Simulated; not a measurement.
# PdPtF6, r2SCAN: a self-consistent calculation at fixed positions

Program: an electronic-structure code (development build), plane waves with its own PAW datasets. The cell is a slab in vacuum. It was generated, and needn't be a real material.

## Input

Lengths are in Å, energies in eV and positions fractional. Keys for the starting density, mixing and convergence are left out.

```yaml
crystal:
  lattice:
    - [5.693837, 0.0, 0.0]
    - [-2.462705, -4.577946, 0.0]
    - [0.0, 0.0, 20.38229171]
  atoms:
    - { symbol: Pd, position: [0.18923, 0.857747, 0.52191232] }
    - { symbol: Pt, position: [0.540535, 0.519609, 0.42862787] }
    - { symbol: F, position: [0.868808, 0.017757, 0.55665616] }
    - { symbol: F, position: [0.792711, 0.439709, 0.46707975] }
    - { symbol: F, position: [0.760906, 0.946968, 0.41702867] }
    - { symbol: F, position: [0.390904, 0.58959, 0.52383313] }
    - { symbol: F, position: [0.428963, 0.116723, 0.58297133] }
    - { symbol: F, position: [0.250074, 0.028989, 0.44115348] }
kpoints:
  mp_grid: { grid: [4, 4, 1], shift: [0.0, 0.5, 0.0] }
magnetization:
  spin_polarized: true
scf:
  occupations: { method: fermi_dirac, width: 0.038 }
hamiltonian:
  pseudopotentials: { kind: paw }
  xc: r2scan
efield:
  axis: 3
  dipole_correction: true
basis:
  ecutwfc: 500
```

## Result

- Free energy: -24368.1596 eV per cell, -3046.0199 eV per atom (its zero depends on the PAW datasets)
- Energy extrapolated to zero smearing: -24368.1588 eV per cell
- Valence electrons: 78
- k-points at the start of the run: 8
- Spin: collinear
- Total spin moment of the cell: about 2.0 μB

Electrons near each atom are the smooth valence density's integral over a sphere (radii in Å: Pd 1.40, Pt 1.40, F 0.96). The spheres may overlap, only waves up to 11 Å⁻¹ are summed, and the values aren't ionic charges. The spin moments are the program's own, from other spheres that don't overlap.

| Atom | Electrons | Spin moment, μB |
|---|---|---|
| Pd 1 | 17.28 | 0.43 |
| Pt 2 | 16.78 | 0.40 |
| F 3 | 6.49 | 0.37 |
| F 4 | 6.70 | 0.03 |
| F 5 | 6.64 | 0.02 |
| F 6 | 6.59 | 0.24 |
| F 7 | 6.61 | -0.04 |
| F 8 | 6.75 | 0.11 |

Long-wave Fourier components of the smooth valence density, as the integral over the cell of the density times exp(-iG·r), in electrons:

| h k l | d, Å | Re | Im |
|---|---|---|---|
| 0 0 1 | 20.382 | -72.4 | -5.61 |
| 0 0 2 | 10.191 | 57.1 | 9.35 |
| 0 0 3 | 6.794 | -36.1 | -10.0 |
| 0 0 4 | 5.096 | 14.4 | 7.50 |
| 1 0 0 | 5.014 | -12.7 | -5.83 |
| 1 0 1 | 4.869 | 16.8 | 10.5 |
| 1 0 -1 | 4.869 | 4.88 | 2.40 |
| 1 -1 0 | 4.652 | 10.2 | -14.4 |
| 0 1 0 | 4.578 | 7.44 | 9.81 |
| 1 -1 1 | 4.535 | -7.82 | 6.53 |
| 1 -1 -1 | 4.535 | -9.22 | 21.2 |
| 1 0 2 | 4.499 | -16.3 | -15.4 |
| 1 0 -2 | 4.499 | 4.70 | -0.81 |
| 0 1 1 | 4.467 | -5.41 | -3.09 |

This state isn't known to be the ground state.
